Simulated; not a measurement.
# C12K2Nb2, r2SCAN: a self-consistent calculation at fixed positions

Program: an electronic-structure code (development build), plane waves with its own PAW datasets. The cell is a known structure type with other elements put in, at an estimated volume. It was generated, and needn't be a real material.

## Input

Lengths are in Å, energies in eV and positions fractional. Keys for the starting density, mixing and convergence are left out.

```yaml
crystal:
  lattice:
    - [4.835937, 0.0, 0.0]
    - [0.0, 4.835937, 0.0]
    - [0.0, 0.0, 9.382465]
  atoms:
    - { symbol: C, position: [0.28, 0.13, 0.11] }
    - { symbol: C, position: [0.13, 0.72, 0.89] }
    - { symbol: C, position: [0.72, 0.87, 0.11] }
    - { symbol: C, position: [0.87, 0.28, 0.89] }
    - { symbol: C, position: [0.72, 0.13, 0.61] }
    - { symbol: C, position: [0.87, 0.72, 0.39] }
    - { symbol: C, position: [0.28, 0.87, 0.61] }
    - { symbol: C, position: [0.13, 0.28, 0.39] }
    - { symbol: C, position: [0.29, 0.71, 0.25] }
    - { symbol: C, position: [0.71, 0.71, 0.75] }
    - { symbol: C, position: [0.71, 0.29, 0.25] }
    - { symbol: C, position: [0.29, 0.29, 0.75] }
    - { symbol: K, position: [0.5, 0.5, 0.0] }
    - { symbol: K, position: [0.5, 0.5, 0.5] }
    - { symbol: Nb, position: [0.0, 0.0, 0.25] }
    - { symbol: Nb, position: [0.0, 0.0, 0.75] }
kpoints:
  mp_grid: { grid: [4, 4, 2], shift: [0.5, 0.5, 0.5] }
magnetization:
  spin_polarized: false
scf:
  occupations: { method: fermi_dirac }
  lower_state_search: "off"
hamiltonian:
  pseudopotentials: { kind: paw }
  xc: r2scan
total_charge: -1
basis:
  ecutwfc: 500
```

## Result

- Free energy: -15167.1694 eV per cell, -947.9481 eV per atom (its zero depends on the PAW datasets)
- Energy extrapolated to zero smearing: -15166.9948 eV per cell
- Valence electrons: 93
- k-points at the start of the run: 3
- Spin: not polarised

Electrons near each atom are the smooth valence density's integral over a sphere (radii in Å: C 1.06, K 1.40, Nb 1.40). The spheres may overlap, only waves up to 11 Å⁻¹ are summed, and the values aren't ionic charges.

| Atom | Electrons |
|---|---|
| C 1 | 3.36 |
| C 2 | 3.36 |
| C 3 | 3.36 |
| C 4 | 3.36 |
| C 5 | 3.36 |
| C 6 | 3.36 |
| C 7 | 3.36 |
| C 8 | 3.36 |
| C 9 | 3.34 |
| C 10 | 3.34 |
| C 11 | 3.34 |
| C 12 | 3.34 |
| K 13 | 8.29 |
| K 14 | 8.29 |
| Nb 15 | 12.83 |
| Nb 16 | 12.83 |

Long-wave Fourier components of the smooth valence density, as its integral over the cell times exp(-iG·r), in electrons:

| h k l | d, Å | Re | Im |
|---|---|---|---|
| 0 1 0 | 4.836 | 8.95 | 0.00 |
| 1 0 0 | 4.836 | 8.95 | 0.00 |
| 0 0 2 | 4.691 | -13.5 | 0.00 |
| 1 1 0 | 3.420 | 25.0 | 0.00 |
| 1 -1 0 | 3.420 | 25.0 | 0.00 |
| 0 1 2 | 3.367 | -23.2 | -8.53 |
| 0 1 -2 | 3.367 | -23.2 | 8.53 |
| 1 0 2 | 3.367 | -23.2 | 8.53 |
| 1 0 -2 | 3.367 | -23.2 | -8.53 |
| 1 1 1 | 3.213 | 0.00 | -0.25 |
| 1 1 -1 | 3.213 | 0.00 | 0.25 |
| 1 -1 1 | 3.213 | 0.00 | 0.25 |
| 1 -1 -1 | 3.213 | 0.00 | -0.25 |
| 1 1 2 | 2.763 | -4.21 | 0.00 |

This state isn't known to be the ground state.
